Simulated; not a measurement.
# Ag5Eu, PBE: a self-consistent calculation at fixed positions

Program: an electronic-structure code (development build), plane waves with its own PAW datasets. The cell is disordered. It was generated, and needn't be a real material.

## Input

Lengths are in Å, energies in eV and positions fractional. Keys for the starting density, mixing and convergence are left out.

```yaml
crystal:
  lattice:
    - [4.486735, -1.878019, -0.485746]
    - [3.328098, 3.599449, 0.320728]
    - [0.968622, 0.499266, 6.498373]
  atoms:
    - { symbol: Ag, position: [0.517394, 0.864857, 0.491095] }
    - { symbol: Ag, position: [0.063146, 0.729916, 0.692369] }
    - { symbol: Ag, position: [0.46743, 0.439012, 0.29621] }
    - { symbol: Ag, position: [0.745285, 0.430168, 0.929004] }
    - { symbol: Ag, position: [0.977131, 0.947382, 0.263995] }
    - { symbol: Eu, position: [0.370399, 0.061289, 0.907214] }
kpoints:
  mp_grid: { grid: [4, 4, 3], shift: [0.0, 0.0, 0.0] }
magnetization:
  spin_polarized: false
scf:
  occupations: { method: fermi_dirac }
  lower_state_search: "off"
hamiltonian:
  pseudopotentials: { kind: paw }
  xc: pbe
basis:
  ecutwfc: 420
```

## Result

- Free energy: -46711.9327 eV per cell, -7785.3221 eV per atom (its zero depends on the PAW datasets)
- Energy extrapolated to zero smearing: -46711.4469 eV per cell
- Valence electrons: 112
- k-points at the start of the run: 26
- Spin: not polarised

Electrons near each atom are the smooth valence density's integral over a sphere (radii in Å: Ag 1.40, Eu 1.40). The spheres may overlap, only waves up to 11 Å⁻¹ are summed, and the values aren't ionic charges.

| Atom | Electrons |
|---|---|
| Ag 1 | 18.09 |
| Ag 2 | 18.08 |
| Ag 3 | 18.02 |
| Ag 4 | 18.12 |
| Ag 5 | 18.06 |
| Eu 6 | 14.71 |

Long-wave Fourier components of the smooth valence density, as its integral over the cell times exp(-iG·r), in electrons:

| h k l | d, Å | Re | Im |
|---|---|---|---|
| 0 0 1 | 6.412 | -2.07 | -3.12 |
| 1 0 0 | 4.596 | -10.2 | 1.16 |
| 0 1 0 | 4.507 | 6.15 | 15.1 |
| 0 1 1 | 4.165 | -18.3 | -28.0 |
| 1 1 0 | 3.962 | 14.6 | 1.16 |
| 1 0 -1 | 3.868 | 2.68 | -0.92 |
| 1 0 1 | 3.616 | 8.24 | 15.0 |
| 1 1 1 | 3.605 | 10.7 | -35.8 |
| 0 1 -1 | 3.343 | -0.93 | -19.6 |
| 0 0 2 | 3.206 | -8.53 | 21.9 |
| 1 1 -1 | 3.176 | -5.98 | 8.52 |
| 0 1 2 | 2.953 | 20.3 | -7.86 |
| 1 -1 0 | 2.779 | 2.51 | -24.1 |
| 1 -1 -1 | 2.742 | -17.4 | 9.64 |

This state isn't known to be the ground state.
